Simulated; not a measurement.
# Ag3IS, LDA: a self-consistent calculation at fixed positions

Program: an electronic-structure code (development build), plane waves with its own PAW datasets. The cell is strained, with displaced atoms. It was generated, and needn't be a real material.

## Input

Lengths are in Å, energies in eV and positions fractional. Keys for the starting density, mixing and convergence are left out.

```yaml
crystal:
  lattice:
    - [4.980813, 0.009186, 0.032614]
    - [0.009186, 5.0865, -0.098716]
    - [0.032614, -0.098716, 4.915782]
  atoms:
    - { symbol: Ag, position: [0.520076, 0.403186, 0.016151] }
    - { symbol: Ag, position: [0.008679, 0.486258, 0.382168] }
    - { symbol: Ag, position: [0.38176, 0.054023, 0.552936] }
    - { symbol: I, position: [0.987587, 0.042799, 0.977952] }
    - { symbol: S, position: [0.493121, 0.531558, 0.533108] }
kpoints:
  mp_grid: { grid: [4, 4, 4], shift: [0.0, 0.5, 0.5] }
magnetization:
  spin_polarized: false
scf:
  occupations: { method: fermi_dirac }
  lower_state_search: "off"
hamiltonian:
  pseudopotentials: { kind: paw }
  xc: lda
basis:
  ecutwfc: 420
```

## Result

- Free energy: -30599.4701 eV per cell, -6119.8940 eV per atom (its zero depends on the PAW datasets)
- Energy extrapolated to zero smearing: -30599.4695 eV per cell
- Valence electrons: 80
- k-points at the start of the run: 32
- Spin: not polarised

Electrons near each atom are the smooth valence density's integral over a sphere (radii in Å: Ag 1.40, I 1.40, S 1.32). The spheres may overlap, only waves up to 11 Å⁻¹ are summed, and the values aren't ionic charges.

| Atom | Electrons |
|---|---|
| Ag 1 | 18.00 |
| Ag 2 | 17.94 |
| Ag 3 | 17.97 |
| I 4 | 15.05 |
| S 5 | 5.30 |

Long-wave Fourier components of the smooth valence density, as its integral over the cell times exp(-iG·r), in electrons:

| h k l | d, Å | Re | Im |
|---|---|---|---|
| 0 1 0 | 5.083 | -5.24 | -18.9 |
| 1 0 0 | 4.981 | -2.50 | -8.88 |
| 0 0 1 | 4.913 | -1.82 | -4.41 |
| 0 1 -1 | 3.604 | 0.39 | -22.3 |
| 1 1 0 | 3.565 | 0.06 | -2.15 |
| 1 -1 0 | 3.550 | 3.98 | -15.1 |
| 1 0 1 | 3.521 | 2.78 | 1.78 |
| 1 0 -1 | 3.474 | -2.56 | 22.6 |
| 0 1 1 | 3.465 | 0.61 | 9.36 |
| 1 -1 1 | 2.930 | 33.9 | 10.8 |
| 1 1 -1 | 2.910 | 35.7 | 3.75 |
| 1 1 1 | 2.861 | 39.6 | 14.2 |
| 1 -1 -1 | 2.828 | 26.5 | -3.55 |
| 0 2 0 | 2.542 | 32.2 | 0.19 |

This state isn't known to be the ground state.
